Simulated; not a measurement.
# Pt3Er2In3, r2SCAN: a self-consistent calculation at fixed positions

Program: an electronic-structure code (development build), plane waves with its own PAW datasets. The cell is a crystal's, with a point defect. It was generated, and needn't be a real material.

## Input

Lengths are in Å, energies in eV and positions fractional. Keys for the starting density, mixing and convergence are left out.

```yaml
crystal:
  lattice:
    - [7.573645, 0.017158, -0.069761]
    - [-3.771963, 6.582572, 0.173112]
    - [-0.034931, 0.079924, 3.934428]
  atoms:
    - { symbol: Pt, position: [0.320213, 0.682919, 0.902912] }
    - { symbol: Pt, position: [0.629706, 0.28932, 0.999804] }
    - { symbol: Er, position: [0.447085, 0.411386, 0.545176], spin: 3.0 }
    - { symbol: Er, position: [0.045583, 0.617105, 0.494017], spin: 3.0 }
    - { symbol: Pt, position: [0.045154, 0.000333, 0.523746] }
    - { symbol: In, position: [0.28605, 0.039358, 0.956711] }
    - { symbol: In, position: [0.737767, 0.756115, 0.98511] }
    - { symbol: In, position: [0.981936, 0.19133, 0.938751] }
kpoints:
  mp_grid: { grid: [3, 3, 5], shift: [0.0, 0.5, 0.0] }
magnetization:
  spin_polarized: true
scf:
  occupations: { method: fermi_dirac }
hamiltonian:
  pseudopotentials: { kind: paw }
  xc: r2scan
basis:
  ecutwfc: 500
```

## Result

- Free energy: -78648.3701 eV per cell, -9831.0463 eV per atom (its zero depends on the PAW datasets)
- Energy extrapolated to zero smearing: -78648.2703 eV per cell
- Valence electrons: 137
- k-points at the start of the run: 23
- Spin: collinear
- Total spin moment of the cell: about 5.9 μB

Electrons near each atom are the smooth valence density's integral over a sphere (radii in Å: Pt 1.40, Er 1.40, In 1.40). The spheres may overlap, only waves up to 11 Å⁻¹ are summed, and the values aren't ionic charges. The spin moments are the program's own, from other spheres that don't overlap.

| Atom | Electrons | Spin moment, μB |
|---|---|---|
| Pt 1 | 17.05 | 0.01 |
| Pt 2 | 17.11 | 0.00 |
| Er 3 | 19.89 | 2.88 |
| Er 4 | 19.92 | 2.88 |
| Pt 5 | 17.33 | 0.00 |
| In 6 | 11.98 | 0.00 |
| In 7 | 11.49 | 0.00 |
| In 8 | 11.59 | 0.00 |

Long-wave Fourier components of the smooth valence density, as its integral over the cell times exp(-iG·r), in electrons:

| h k l | d, Å | Re | Im |
|---|---|---|---|
| 0 1 0 | 6.587 | -10.1 | -0.18 |
| 1 0 0 | 6.580 | 5.58 | -17.8 |
| 1 -1 0 | 6.551 | 12.1 | -17.8 |
| 0 0 1 | 3.931 | 5.00 | 20.6 |
| 1 1 0 | 3.807 | 29.9 | 12.9 |
| 1 -2 0 | 3.790 | 28.4 | 10.4 |
| 2 -1 0 | 3.786 | -5.32 | 14.2 |
| 0 1 1 | 3.439 | 14.9 | -7.14 |
| 1 -1 -1 | 3.426 | -9.81 | 7.50 |
| 1 0 1 | 3.382 | -10.4 | 10.3 |
| 1 0 -1 | 3.368 | -28.6 | 16.9 |
| 1 -1 1 | 3.318 | -19.2 | 14.4 |
| 0 1 -1 | 3.316 | 16.5 | -5.01 |
| 0 2 0 | 3.293 | -5.17 | -13.6 |

This state isn't known to be the ground state. An open f shell has many self-consistent states, and a run often ends in a higher one.
